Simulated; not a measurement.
# FeCo, PBE: a self-consistent calculation at fixed positions

Program: an electronic-structure code (development build), plane waves with its own PAW datasets. The cell is a known structure type with other elements put in, at an estimated volume, with no exact symmetry. It was generated, and needn't be a real material.

## Input

Lengths are in Å, energies in eV and positions fractional. Keys for the starting density, mixing and convergence are left out.

```yaml
crystal:
  lattice:
    - [2.8321386, -0.05921327, -0.00588998]
    - [-0.01783782, 2.92134936, -0.00871254]
    - [-0.04416981, -0.0138833, 2.87467798]
  atoms:
    - { symbol: Fe, position: [0.997517816, 0.959959021, 0.000651367], spin: 3.27, spin_axis: [0.16694, 0.96398, 0.20707] }
    - { symbol: Co, position: [0.53427857, 0.523616746, 0.474785471], spin: 2.45, spin_axis: [-0.69172, -0.63759, -0.33911] }
kpoints:
  mp_grid: { grid: [6, 6, 6], shift: [0.5, 0.0, 0.5] }
magnetization:
  noncollinear: true
  spin_orbit: false
scf:
  occupations: { method: gaussian, width: 0.0351 }
hamiltonian:
  pseudopotentials: { kind: paw }
  xc: pbe
basis:
  ecutwfc: 420
```

## Result

The moments were held by a constraint that the input above leaves out: spin_locking {"lock_directions": true}.

- Free energy: -9605.8673 eV per cell, -4802.9336 eV per atom (its zero depends on the PAW datasets)
- Energy extrapolated to zero smearing: -9605.8659 eV per cell
- Valence electrons: 33
- k-points at the start of the run: 108
- Spin: spinor wavefunctions
- Total spin moment of the cell: about (0.4, 2.5, 0.5) μB

Electrons near each atom are the smooth valence density's integral over a sphere (radii in Å: Fe 1.40, Co 1.39). The spheres may overlap, only waves up to 11 Å⁻¹ are summed, and the values aren't ionic charges. The spin moments are the program's own, under a smooth weight round each atom that overlaps its neighbours', so an atom can show some of a neighbour's spin and they needn't add up to the total.

| Atom | Electrons | Spin moment (x, y, z), μB |
|---|---|---|
| Fe 1 | 15.80 | 0.41, 2.39, 0.51 |
| Co 2 | 16.86 | 0.01, 0.07, 0.01 |

Long-wave Fourier components of the smooth valence density, as its integral over the cell times exp(-iG·r), in electrons:

| h k l | d, Å | Re | Im |
|---|---|---|---|
| 0 1 0 | 2.920 | -1.42 | 4.67 |
| 0 0 1 | 2.874 | -1.05 | -2.00 |
| 1 0 0 | 2.831 | -0.93 | 2.80 |
| 1 -1 0 | 2.061 | 18.1 | -2.66 |
| 0 1 -1 | 2.057 | 17.6 | -0.78 |
| 0 1 1 | 2.040 | 17.9 | 2.18 |
| 1 0 -1 | 2.035 | 17.5 | -3.36 |
| 1 1 0 | 2.006 | 17.0 | -1.19 |
| 1 0 1 | 2.000 | 17.8 | -0.45 |
| 1 -1 -1 | 1.681 | -1.11 | 0.21 |
| 1 -1 1 | 1.669 | -1.29 | -2.36 |
| 1 1 -1 | 1.659 | -0.31 | 5.78 |
| 1 1 1 | 1.631 | -1.18 | 3.32 |
| 0 2 0 | 1.460 | 11.5 | 0.74 |
